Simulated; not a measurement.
# H8Mg4, a composed functional: a self-consistent calculation at fixed positions

Program: an electronic-structure code (development build), plane waves with its own PAW datasets. The cell is a slab in vacuum. It was generated, and needn't be a real material.

## Input

Lengths are in Å, energies in eV and positions fractional. Keys for the starting density, mixing and convergence are left out.

```yaml
crystal:
  lattice:
    - [4.435612, 0.0, 0.0]
    - [0.133398, -2.977471, 0.0]
    - [0.0, 0.0, 25.24815726]
  atoms:
    - { symbol: H, position: [0.302281, 0.949305, 0.36372033] }
    - { symbol: H, position: [0.31697, 0.965708, 0.53631023] }
    - { symbol: H, position: [0.170861, 0.437151, 0.4505034] }
    - { symbol: H, position: [0.171841, 0.365914, 0.62457279] }
    - { symbol: H, position: [0.682315, 0.970268, 0.42746454] }
    - { symbol: H, position: [0.72068, 0.944642, 0.61061912] }
    - { symbol: H, position: [0.805358, 0.473449, 0.33665823] }
    - { symbol: H, position: [0.784303, 0.481054, 0.52467792] }
    - { symbol: Mg, position: [0.917223, 0.944379, 0.48567848] }
    - { symbol: Mg, position: [0.981424, 0.944102, 0.66334177] }
    - { symbol: Mg, position: [0.525365, 0.543669, 0.39229819] }
    - { symbol: Mg, position: [0.491308, 0.433553, 0.57901443] }
kpoints:
  mp_grid: { grid: [4, 6, 1], shift: [0.0, 0.5, 0.0] }
magnetization:
  spin_polarized: false
scf:
  occupations: { method: fermi_dirac }
  lower_state_search: "off"
hamiltonian:
  pseudopotentials: { kind: paw }
  xc: { exchange: slater, correlation: lda }
efield:
  axis: 3
  dipole_correction: true
basis:
  ecutwfc: 420
```

## Result

- Free energy: -7728.7030 eV per cell, -644.0586 eV per atom (its zero depends on the PAW datasets)
- Energy extrapolated to zero smearing: -7728.6443 eV per cell
- Valence electrons: 48
- k-points at the start of the run: 12
- Spin: not polarised

Electrons near each atom are the smooth valence density's integral over a sphere (radii in Å: H 0.66, Mg 1.40). The spheres may overlap, only waves up to 11 Å⁻¹ are summed, and the values aren't ionic charges.

| Atom | Electrons |
|---|---|
| H 1 | 0.59 |
| H 2 | 0.64 |
| H 3 | 0.61 |
| H 4 | 0.67 |
| H 5 | 0.71 |
| H 6 | 0.69 |
| H 7 | 0.50 |
| H 8 | 0.70 |
| Mg 9 | 9.11 |
| Mg 10 | 8.99 |
| Mg 11 | 9.22 |
| Mg 12 | 9.14 |

Long-wave Fourier components of the smooth valence density, as its integral over the cell times exp(-iG·r), in electrons:

| h k l | d, Å | Re | Im |
|---|---|---|---|
| 0 0 1 | 25.248 | -37.9 | 5.43 |
| 0 0 2 | 12.624 | 15.3 | -4.95 |
| 0 0 3 | 8.416 | 4.17 | -0.69 |
| 0 0 4 | 6.312 | -10.2 | 5.15 |
| 0 0 5 | 5.050 | 4.98 | -3.61 |
| 1 0 0 | 4.431 | -0.87 | 6.01 |
| 1 0 1 | 4.364 | 2.88 | 2.41 |
| 1 0 -1 | 4.364 | 1.39 | -12.7 |
| 0 0 6 | 4.208 | 2.31 | -2.18 |
| 1 0 2 | 4.181 | -4.62 | -3.69 |
| 1 0 -2 | 4.181 | -1.49 | 10.4 |
| 1 0 3 | 3.921 | 0.88 | -4.16 |
| 1 0 -3 | 3.921 | -3.67 | -0.08 |
| 1 0 4 | 3.627 | 9.23 | 14.7 |

This state isn't known to be the ground state.
